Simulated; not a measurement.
# FeCr2S4, PBEsol: a self-consistent calculation at fixed positions

Program: an electronic-structure code (development build), plane waves with its own PAW datasets. The cell is a known structure type with other elements put in, at an estimated volume. It was generated, and needn't be a real material.

## Input

Lengths are in Å, energies in eV and positions fractional. Keys for the starting density, mixing and convergence are left out.

```yaml
crystal:
  lattice:
    - [0.0, 3.41953728, 0.0]
    - [5.93919744, 0.0, 0.0]
    - [-2.86754196, 1.70976864, -5.56830668]
  atoms:
    - { symbol: Fe, position: [0.5, 0.5, 0.0], spin: 4, spin_axis: [0.0, 1.0, 0.0] }
    - { symbol: Cr, position: [0.242, 0.7673, 0.516], spin: 3, spin_axis: [0.0, 1.0, 0.0] }
    - { symbol: Cr, position: [0.758, 0.2327, 0.484], spin: 3, spin_axis: [0.0, 1.0, 0.0] }
    - { symbol: S, position: [0.87, 0.478, 0.26] }
    - { symbol: S, position: [0.13, 0.522, 0.74] }
    - { symbol: S, position: [0.381, 0.942, 0.238] }
    - { symbol: S, position: [0.619, 0.058, 0.762] }
kpoints:
  mp_grid: { grid: [6, 4, 3], shift: [0.5, 0.5, 0.0] }
magnetization:
  noncollinear: true
  spin_orbit: false
scf:
  occupations: { method: fermi_dirac, width: 0.0425 }
hamiltonian:
  pseudopotentials: { kind: paw }
  xc: pbesol
basis:
  ecutwfc: 420
```

## Result

The moments were held by a constraint that the input above leaves out: spin_locking {"lock_directions": true}.

- Free energy: -14690.6488 eV per cell, -2098.6641 eV per atom (its zero depends on the PAW datasets)
- Energy extrapolated to zero smearing: -14690.6294 eV per cell
- Valence electrons: 68
- k-points at the start of the run: 36
- Spin: spinor wavefunctions
- Total spin moment of the cell: about (0.0, 8.1, 0.0) μB

Electrons near each atom are the smooth valence density's integral over a sphere (radii in Å: Fe 1.40, Cr 1.40, S 1.32). The spheres may overlap, only waves up to 11 Å⁻¹ are summed, and the values aren't ionic charges. The spin moments are the program's own, under a smooth weight round each atom that overlaps its neighbours', so an atom can show some of a neighbour's spin and they needn't add up to the total.

| Atom | Electrons | Spin moment (x, y, z), μB |
|---|---|---|
| Fe 1 | 15.78 | 0.00, 2.17, 0.00 |
| Cr 2 | 13.45 | 0.00, 2.55, 0.00 |
| Cr 3 | 13.45 | 0.00, 2.55, 0.00 |
| S 4 | 5.46 | 0.00, 0.09, 0.00 |
| S 5 | 5.46 | 0.00, 0.09, 0.00 |
| S 6 | 5.40 | 0.00, 0.03, 0.00 |
| S 7 | 5.40 | 0.00, 0.03, 0.00 |

Long-wave Fourier components of the smooth valence density, as its integral over the cell times exp(-iG·r), in electrons:

| h k l | d, Å | Re | Im |
|---|---|---|---|
| 0 0 1 | 5.568 | -9.84 | 0.00 |
| 0 1 0 | 5.280 | -11.9 | 0.00 |
| 0 1 -1 | 5.200 | -15.0 | 0.00 |
| 1 0 0 | 3.269 | -11.2 | 0.00 |
| 1 0 1 | 3.269 | -11.2 | 0.00 |
| 0 1 1 | 3.174 | -13.7 | 0.00 |
| 0 1 -2 | 3.122 | -13.4 | 0.00 |
| 0 2 -1 | 2.969 | 25.0 | 0.00 |
| 1 1 0 | 2.963 | 24.7 | 0.00 |
| 1 -1 1 | 2.963 | 24.7 | 0.00 |
| 0 0 2 | 2.784 | 19.3 | 0.00 |
| 0 2 0 | 2.640 | 0.70 | 0.00 |
| 1 1 1 | 2.626 | -13.0 | 0.00 |
| 1 -1 0 | 2.626 | -13.0 | 0.00 |
